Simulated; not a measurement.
# Sc2Cu2O4, PBE: a self-consistent calculation at fixed positions

Program: an electronic-structure code (development build), plane waves with its own PAW datasets. The cell is a known structure type with other elements put in, then strained and with its atoms displaced. It was generated, and needn't be a real material.

## Input

Lengths are in Å, energies in eV and positions fractional. Keys for the starting density, mixing and convergence are left out.

```yaml
crystal:
  lattice:
    - [3.946959, -0.001804, -0.004087]
    - [1.975905, -5.311008, -0.004486]
    - [0.005069, -0.002253, -4.969748]
  atoms:
    - { symbol: Sc, position: [0.31684, 0.393322, 0.761653] }
    - { symbol: Sc, position: [0.707076, 0.600133, 0.236639] }
    - { symbol: Cu, position: [0.971819, 0.014972, 0.739219] }
    - { symbol: Cu, position: [0.971183, 0.019312, 0.258545] }
    - { symbol: O, position: [0.084039, 0.788268, 0.98759] }
    - { symbol: O, position: [0.822167, 0.24142, 0.527309] }
    - { symbol: O, position: [0.855734, 0.221879, 0.986378] }
    - { symbol: O, position: [0.077777, 0.787314, 0.493748] }
kpoints:
  mp_grid: { grid: [5, 4, 4], shift: [0.5, 0.0, 0.0] }
magnetization:
  spin_polarized: false
scf:
  occupations: { method: fermi_dirac, width: 0.0149 }
  lower_state_search: "off"
hamiltonian:
  pseudopotentials: { kind: paw }
  xc: pbe
basis:
  ecutwfc: 420
```

## Result

- Free energy: -19788.0850 eV per cell, -2473.5106 eV per atom (its zero depends on the PAW datasets)
- Energy extrapolated to zero smearing: -19788.0829 eV per cell
- Valence electrons: 84
- k-points at the start of the run: 42
- Spin: not polarised

Electrons near each atom are the smooth valence density's integral over a sphere (radii in Å: Sc 1.40, Cu 1.40, O 0.95). The spheres may overlap, only waves up to 11 Å⁻¹ are summed, and the values aren't ionic charges.

| Atom | Electrons |
|---|---|
| Sc 1 | 9.52 |
| Sc 2 | 9.36 |
| Cu 3 | 22.07 |
| Cu 4 | 20.94 |
| O 5 | 5.77 |
| O 6 | 5.93 |
| O 7 | 5.92 |
| O 8 | 5.84 |

Long-wave Fourier components of the smooth valence density, as its integral over the cell times exp(-iG·r), in electrons:

| h k l | d, Å | Re | Im |
|---|---|---|---|
| 0 1 0 | 5.310 | 23.9 | -4.19 |
| 0 0 1 | 4.970 | -0.65 | 1.52 |
| 1 1 0 | 3.701 | 42.7 | 5.65 |
| 1 0 0 | 3.699 | 39.9 | 9.44 |
| 0 1 1 | 3.630 | 7.17 | 0.58 |
| 0 1 -1 | 3.627 | -11.5 | -0.12 |
| 1 1 1 | 2.971 | -13.9 | 1.06 |
| 1 0 1 | 2.969 | 9.52 | -1.08 |
| 1 1 -1 | 2.965 | 9.76 | -2.43 |
| 1 0 -1 | 2.965 | -12.1 | -0.60 |
| 0 2 0 | 2.655 | 14.4 | -3.77 |
| 1 2 0 | 2.637 | 29.1 | -2.36 |
| 1 -1 0 | 2.634 | 26.9 | 3.91 |
| 0 0 2 | 2.485 | -21.6 | -0.23 |

This state isn't known to be the ground state.
